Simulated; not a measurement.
# F6FeNb, PBE0: a self-consistent calculation at fixed positions

Program: an electronic-structure code (development build), plane waves with its own PAW datasets. The cell is strained, with displaced atoms. It was generated, and needn't be a real material.

## Input

Lengths are in Å, energies in eV and positions fractional. Keys for the starting density, mixing and convergence are left out.

```yaml
crystal:
  lattice:
    - [2.637963, 4.575169, 0.001113]
    - [-2.654301, 4.584602, -0.008666]
    - [0.013994, -3.057069, 4.630011]
  atoms:
    - { symbol: F, position: [0.35962, 0.149239, 0.276737] }
    - { symbol: F, position: [0.779183, 0.349572, 0.329843] }
    - { symbol: F, position: [0.123824, 0.724532, 0.240731] }
    - { symbol: F, position: [0.622459, 0.838891, 0.724374] }
    - { symbol: F, position: [0.268326, 0.634639, 0.746499] }
    - { symbol: F, position: [0.84577, 0.300968, 0.743807] }
    - { symbol: Fe, position: [0.968512, 0.958831, 0.985702] }
    - { symbol: Nb, position: [0.49531, 0.54223, 0.541945] }
kpoints:
  mp_grid: { grid: [3, 3, 2], shift: [0, 0, 0] }
magnetization:
  spin_polarized: false
scf:
  occupations: { method: fermi_dirac }
hamiltonian:
  pseudopotentials: { kind: paw }
  xc: pbe0
basis:
  ecutwfc: 420
```

## Result

The hybrid ran on the mesh above. Its free energy and density were then corrected to a 4×4×4 mesh, by adding the change that a PBE run showed between the two meshes.

- Free energy: -13882.8361 eV per cell, -1735.3545 eV per atom (its zero depends on the PAW datasets)
- Valence electrons: 71
- k-points at the start of the run: 10
- Spin: not polarised

Electrons near each atom are the smooth valence density's integral over a sphere (radii in Å: F 0.96, Fe 1.40, Nb 1.40). The spheres may overlap, only waves up to 11 Å⁻¹ are summed, and the values aren't ionic charges.

| Atom | Electrons |
|---|---|
| F 1 | 6.73 |
| F 2 | 6.80 |
| F 3 | 6.79 |
| F 4 | 7.00 |
| F 5 | 6.87 |
| F 6 | 6.83 |
| Fe 7 | 15.48 |
| Nb 8 | 13.13 |

Long-wave Fourier components of the smooth valence density, as its integral over the cell times exp(-iG·r), in electrons:

| h k l | d, Å | Re | Im |
|---|---|---|---|
| 0 0 1 | 4.628 | -0.66 | 4.12 |
| 0 1 0 | 4.352 | 0.45 | 5.63 |
| 1 1 -1 | 4.351 | -1.06 | 5.51 |
| 1 0 0 | 4.348 | 4.10 | 2.52 |
| 0 1 -1 | 3.835 | 28.3 | 7.29 |
| 1 1 0 | 3.820 | 23.5 | 1.74 |
| 1 0 -1 | 3.816 | 28.2 | 3.61 |
| 1 1 -2 | 2.768 | 10.7 | 2.51 |
| 1 0 1 | 2.768 | 11.2 | -3.61 |
| 0 1 1 | 2.763 | 10.0 | 1.18 |
| 1 2 -1 | 2.649 | 6.23 | 4.99 |
| 1 -1 0 | 2.646 | 1.39 | 1.00 |
| 2 1 -1 | 2.641 | -2.40 | 4.95 |
| 0 1 -2 | 2.380 | 0.77 | -0.58 |

This state isn't known to be the ground state.
